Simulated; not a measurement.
# LiRb2OsO6, a composed functional: a self-consistent calculation at fixed positions

Program: an electronic-structure code (development build), plane waves with its own PAW datasets. The cell is a known structure type with other elements put in, at an estimated volume. It was generated, and needn't be a real material.

## Input

Lengths are in Å, energies in eV and positions fractional. Keys for the starting density, mixing and convergence are left out.

```yaml
crystal:
  lattice:
    - [0.0, 4.199657, 4.199657]
    - [4.199657, 0.0, 4.199657]
    - [4.199657, 4.199657, 0.0]
  atoms:
    - { symbol: Li, position: [0.5, 0.5, 0.5] }
    - { symbol: Rb, position: [0.25, 0.25, 0.25] }
    - { symbol: Rb, position: [0.75, 0.75, 0.75] }
    - { symbol: Os, position: [0.0, 0.0, 0.0] }
    - { symbol: O, position: [0.767, 0.233, 0.233] }
    - { symbol: O, position: [0.233, 0.767, 0.233] }
    - { symbol: O, position: [0.233, 0.767, 0.767] }
    - { symbol: O, position: [0.767, 0.233, 0.767] }
    - { symbol: O, position: [0.233, 0.233, 0.767] }
    - { symbol: O, position: [0.767, 0.767, 0.233] }
kpoints:
  mp_grid: { grid: [2, 2, 2], shift: [0, 0, 0] }
magnetization:
  spin_polarized: false
scf:
  occupations: { method: fermi_dirac }
hamiltonian:
  pseudopotentials: { kind: paw }
  xc:
    exchange: pbe
    correlation: pbe
    exx: { coeff: 0.142, omega: 0.335 }
basis:
  ecutwfc: 420
```

## Result

The hybrid ran on the mesh above. Its free energy and density were then corrected to a 4×4×4 mesh, by adding the change that a PBE run showed between the two meshes.

- Free energy: -21526.6028 eV per cell, -2152.6603 eV per atom (its zero depends on the PAW datasets)
- Valence electrons: 73
- k-points at the start of the run: 3
- Spin: not polarised

Electrons near each atom are the smooth valence density's integral over a sphere (radii in Å: Li 1.40, Rb 1.40, Os 1.40, O 0.95). The spheres may overlap, only waves up to 11 Å⁻¹ are summed, and the values aren't ionic charges.

| Atom | Electrons |
|---|---|
| Li 1 | 2.72 |
| Rb 2 | 7.49 |
| Rb 3 | 7.49 |
| Os 4 | 15.33 |
| O 5 | 5.55 |
| O 6 | 5.55 |
| O 7 | 5.55 |
| O 8 | 5.55 |
| O 9 | 5.55 |
| O 10 | 5.55 |

Long-wave Fourier components of the smooth valence density, as its integral over the cell times exp(-iG·r), in electrons:

| h k l | d, Å | Re | Im |
|---|---|---|---|
| 0 1 0 | 4.849 | 13.3 | 0.00 |
| 1 0 0 | 4.849 | 13.3 | 0.00 |
| 1 1 1 | 4.849 | 13.3 | 0.00 |
| 0 0 1 | 4.849 | 13.3 | 0.00 |
| 0 1 1 | 4.200 | 12.4 | 0.00 |
| 1 0 1 | 4.200 | 12.4 | 0.00 |
| 1 1 0 | 4.200 | 12.4 | 0.00 |
| 1 -1 0 | 2.970 | 10.2 | 0.00 |
| 0 1 -1 | 2.970 | 10.2 | 0.00 |
| 1 0 -1 | 2.970 | 10.2 | 0.00 |
| 1 1 2 | 2.970 | 10.2 | 0.00 |
| 1 2 1 | 2.970 | 10.2 | 0.00 |
| 2 1 1 | 2.970 | 10.2 | 0.00 |
| 0 2 1 | 2.533 | 4.69 | 0.00 |

This state isn't known to be the ground state.
